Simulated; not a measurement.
# ReCd2O6Ca, r2SCAN +U: a self-consistent calculation at fixed positions

Program: an electronic-structure code (development build), plane waves with its own PAW datasets. The cell is a known structure type with other elements put in, at an estimated volume. It was generated, and needn't be a real material.

## Input

Lengths are in Å, energies in eV and positions fractional. Keys for the starting density, mixing and convergence are left out.

```yaml
crystal:
  lattice:
    - [0.0, 5.608692, 0.0]
    - [5.608692, 0.0, 0.0]
    - [2.804346, 2.804346, -3.983379]
  atoms:
    - { symbol: Re, position: [0.0, 0.0, 0.0] }
    - { symbol: Cd, position: [0.75, 0.25, 0.5] }
    - { symbol: Cd, position: [0.25, 0.75, 0.5] }
    - { symbol: O, position: [0.257, 0.212, 0.0] }
    - { symbol: O, position: [0.212, 0.743, 0.0] }
    - { symbol: O, position: [0.743, 0.788, 0.0] }
    - { symbol: O, position: [0.788, 0.257, 0.0] }
    - { symbol: O, position: [0.231, 0.231, 0.538] }
    - { symbol: O, position: [0.769, 0.769, 0.462] }
    - { symbol: Ca, position: [0.5, 0.5, 0.0] }
kpoints:
  mp_grid: { grid: [4, 4, 5], shift: [0.0, 0.0, 0.0] }
magnetization:
  spin_polarized: false
scf:
  occupations: { method: fermi_dirac, width: 0.0136 }
  lower_state_search: "off"
hamiltonian:
  pseudopotentials: { kind: paw }
  xc: r2scan
  hubbard:
    projectors: all-electron-ortho-atomic
    sites: [{ species: Re, l: d, u_eff: 3.66 }]
basis:
  ecutwfc: 500
```

## Result

- Free energy: -32646.0673 eV per cell, -3264.6067 eV per atom (its zero depends on the PAW datasets)
- Energy extrapolated to zero smearing: -32646.0661 eV per cell
- Valence electrons: 101
- k-points at the start of the run: 42
- Spin: not polarised

Electrons near each atom are the smooth valence density's integral over a sphere (radii in Å: Re 1.40, Cd 1.40, O 0.95, Ca 1.40). The spheres may overlap, only waves up to 11 Å⁻¹ are summed, and the values aren't ionic charges.

| Atom | Electrons |
|---|---|
| Re 1 | 15.29 |
| Cd 2 | 18.34 |
| Cd 3 | 18.34 |
| O 4 | 5.78 |
| O 5 | 5.78 |
| O 6 | 5.78 |
| O 7 | 5.78 |
| O 8 | 5.79 |
| O 9 | 5.79 |
| Ca 10 | 9.25 |

Eigenvalues of the Hubbard occupation matrices (for one spin):

- Re 1 5d: 0.44 0.44 0.45 0.46 0.47

Long-wave Fourier components of the smooth valence density, as its integral over the cell times exp(-iG·r), in electrons:

| h k l | d, Å | Re | Im |
|---|---|---|---|
| 0 1 0 | 4.586 | 6.76 | 0.00 |
| 0 1 1 | 4.586 | 6.76 | 0.00 |
| 1 0 0 | 4.586 | 6.76 | 0.00 |
| 1 0 1 | 4.586 | 6.76 | 0.00 |
| 0 0 1 | 3.983 | -3.40 | 0.00 |
| 1 1 1 | 3.966 | -3.96 | 0.00 |
| 1 -1 0 | 3.966 | -3.97 | 0.00 |
| 1 1 0 | 2.811 | 29.9 | 0.00 |
| 1 1 2 | 2.811 | 29.9 | 0.00 |
| 1 -1 1 | 2.811 | 29.9 | 0.00 |
| 1 -1 -1 | 2.811 | 29.9 | 0.00 |
| 0 2 1 | 2.804 | 30.8 | 0.00 |
| 2 0 1 | 2.804 | 30.8 | 0.00 |
| 0 1 2 | 2.400 | 0.28 | 0.00 |

This state isn't known to be the ground state.
